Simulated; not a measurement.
# Si6Lu3Pt6, r2SCAN: a self-consistent calculation at fixed positions

Program: an electronic-structure code (development build), plane waves with its own PAW datasets. The cell is a slab in vacuum. It was generated, and needn't be a real material.

## Input

Lengths are in Å, energies in eV and positions fractional. Keys for the starting density, mixing and convergence are left out.

```yaml
crystal:
  lattice:
    - [4.217464, 0.0, 0.0]
    - [2.045013, 5.43103, 0.0]
    - [0.0, 0.0, 23.13771]
  atoms:
    - { symbol: Si, position: [0.230038, 0.521747, 0.144294] }
    - { symbol: Si, position: [0.084192, 0.82858, 0.310441] }
    - { symbol: Si, position: [0.931878, 0.1342, 0.476191] }
    - { symbol: Si, position: [0.60767, 0.777433, 0.020748] }
    - { symbol: Si, position: [0.462651, 0.080295, 0.186568] }
    - { symbol: Si, position: [0.290913, 0.394792, 0.353008] }
    - { symbol: Lu, position: [0.912207, 0.153938, 0.081348] }
    - { symbol: Lu, position: [0.766677, 0.450938, 0.247647] }
    - { symbol: Lu, position: [0.599201, 0.771668, 0.413438] }
    - { symbol: Pt, position: [0.213363, 0.575434, 0.039862] }
    - { symbol: Pt, position: [0.049121, 0.882632, 0.204891] }
    - { symbol: Pt, position: [0.891328, 0.192125, 0.370051] }
    - { symbol: Pt, position: [0.640943, 0.726404, 0.122354] }
    - { symbol: Pt, position: [0.490754, 0.034182, 0.290988] }
    - { symbol: Pt, position: [0.33118, 0.334349, 0.454351] }
kpoints:
  mp_grid: { grid: [5, 4, 1], shift: [0.0, 0.5, 0.0] }
magnetization:
  spin_polarized: false
scf:
  occupations: { method: fermi_dirac }
  lower_state_search: "off"
hamiltonian:
  pseudopotentials: { kind: paw }
  xc: r2scan
basis:
  ecutwfc: 500
```

## Result

- Free energy: -123296.1312 eV per cell, -8219.7421 eV per atom (its zero depends on the PAW datasets)
- Energy extrapolated to zero smearing: -123296.0084 eV per cell
- Valence electrons: 207
- k-points at the start of the run: 10
- Spin: not polarised

Electrons near each atom are the smooth valence density's integral over a sphere (radii in Å: Si 1.40, Lu 1.40, Pt 1.40). The spheres may overlap, only waves up to 11 Å⁻¹ are summed, and the values aren't ionic charges.

| Atom | Electrons |
|---|---|
| Si 1 | 3.77 |
| Si 2 | 3.78 |
| Si 3 | 3.32 |
| Si 4 | 3.42 |
| Si 5 | 3.81 |
| Si 6 | 3.86 |
| Lu 7 | 22.63 |
| Lu 8 | 22.70 |
| Lu 9 | 22.64 |
| Pt 10 | 17.09 |
| Pt 11 | 17.31 |
| Pt 12 | 17.31 |
| Pt 13 | 17.31 |
| Pt 14 | 17.31 |
| Pt 15 | 17.11 |

Long-wave Fourier components of the smooth valence density, as its integral over the cell times exp(-iG·r), in electrons:

| h k l | d, Å | Re | Im |
|---|---|---|---|
| 0 0 1 | 23.138 | 2.13 | -133 |
| 0 0 2 | 11.569 | -0.84 | 0.37 |
| 0 0 3 | 7.713 | 3.38 | -49.6 |
| 0 0 4 | 5.784 | -2.32 | -1.29 |
| 0 1 0 | 5.431 | 3.63 | -0.92 |
| 0 1 1 | 5.287 | -4.41 | 5.19 |
| 0 1 -1 | 5.287 | -5.63 | 22.8 |
| 0 1 2 | 4.916 | 0.85 | 2.11 |
| 0 1 -2 | 4.916 | -24.1 | -5.81 |
| 0 0 5 | 4.628 | 3.46 | -50.3 |
| 0 1 3 | 4.441 | 4.40 | -13.2 |
| 0 1 -3 | 4.441 | 0.59 | -7.61 |
| 0 1 4 | 3.959 | -43.8 | -14.6 |
| 0 1 -4 | 3.959 | -0.22 | -1.85 |

This state isn't known to be the ground state.
